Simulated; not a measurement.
# NiLaH3, BLYP: a self-consistent calculation at fixed positions

Program: an electronic-structure code (development build), plane waves with its own PAW datasets. The cell is a known structure type with other elements put in, at an estimated volume. It was generated, and needn't be a real material.

## Input

Lengths are in Å, energies in eV and positions fractional. Keys for the starting density, mixing and convergence are left out.

```yaml
crystal:
  lattice:
    - [3.691546, 0.0, 0.0]
    - [0.0, 3.691546, 0.0]
    - [0.0, 0.0, 3.691546]
  atoms:
    - { symbol: Ni, position: [0.0, 0.0, 0.0] }
    - { symbol: La, position: [0.5, 0.5, 0.5] }
    - { symbol: H, position: [0.5, 0.0, 0.0] }
    - { symbol: H, position: [0.0, 0.5, 0.0] }
    - { symbol: H, position: [0.0, 0.0, 0.5] }
kpoints:
  mp_grid: { grid: [5, 5, 5], shift: [0.0, 0.0, 0.0] }
magnetization:
  spin_polarized: false
scf:
  occupations: { method: methfessel_paxton, width: 0.0168 }
  lower_state_search: "off"
hamiltonian:
  pseudopotentials: { kind: paw }
  xc: blyp
basis:
  ecutwfc: 420
```

## Result

- Free energy: -12166.8145 eV per cell, -2433.3629 eV per atom (its zero depends on the PAW datasets)
- Energy extrapolated to zero smearing: -12166.8145 eV per cell
- Valence electrons: 32
- k-points at the start of the run: 10
- Spin: not polarised

Electrons near each atom are the smooth valence density's integral over a sphere (radii in Å: Ni 1.38, La 1.40, H 0.66). The spheres may overlap, only waves up to 11 Å⁻¹ are summed, and the values aren't ionic charges.

| Atom | Electrons |
|---|---|
| Ni 1 | 17.89 |
| La 2 | 8.24 |
| H 3 | 0.68 |
| H 4 | 0.68 |
| H 5 | 0.68 |

Long-wave Fourier components of the smooth valence density, as its integral over the cell times exp(-iG·r), in electrons:

| h k l | d, Å | Re | Im |
|---|---|---|---|
| 0 0 1 | 3.692 | 10.3 | 0.00 |
| 0 1 0 | 3.692 | 10.3 | 0.00 |
| 1 0 0 | 3.692 | 10.3 | 0.00 |
| 0 1 1 | 2.610 | 15.1 | 0.00 |
| 0 1 -1 | 2.610 | 15.1 | 0.00 |
| 1 0 1 | 2.610 | 15.1 | 0.00 |
| 1 0 -1 | 2.610 | 15.1 | 0.00 |
| 1 1 0 | 2.610 | 15.1 | 0.00 |
| 1 -1 0 | 2.610 | 15.1 | 0.00 |
| 1 1 1 | 2.131 | 7.66 | 0.00 |
| 1 1 -1 | 2.131 | 7.66 | 0.00 |
| 1 -1 1 | 2.131 | 7.66 | 0.00 |
| 1 -1 -1 | 2.131 | 7.66 | 0.00 |
| 0 0 2 | 1.846 | 11.9 | 0.00 |

This state isn't known to be the ground state.
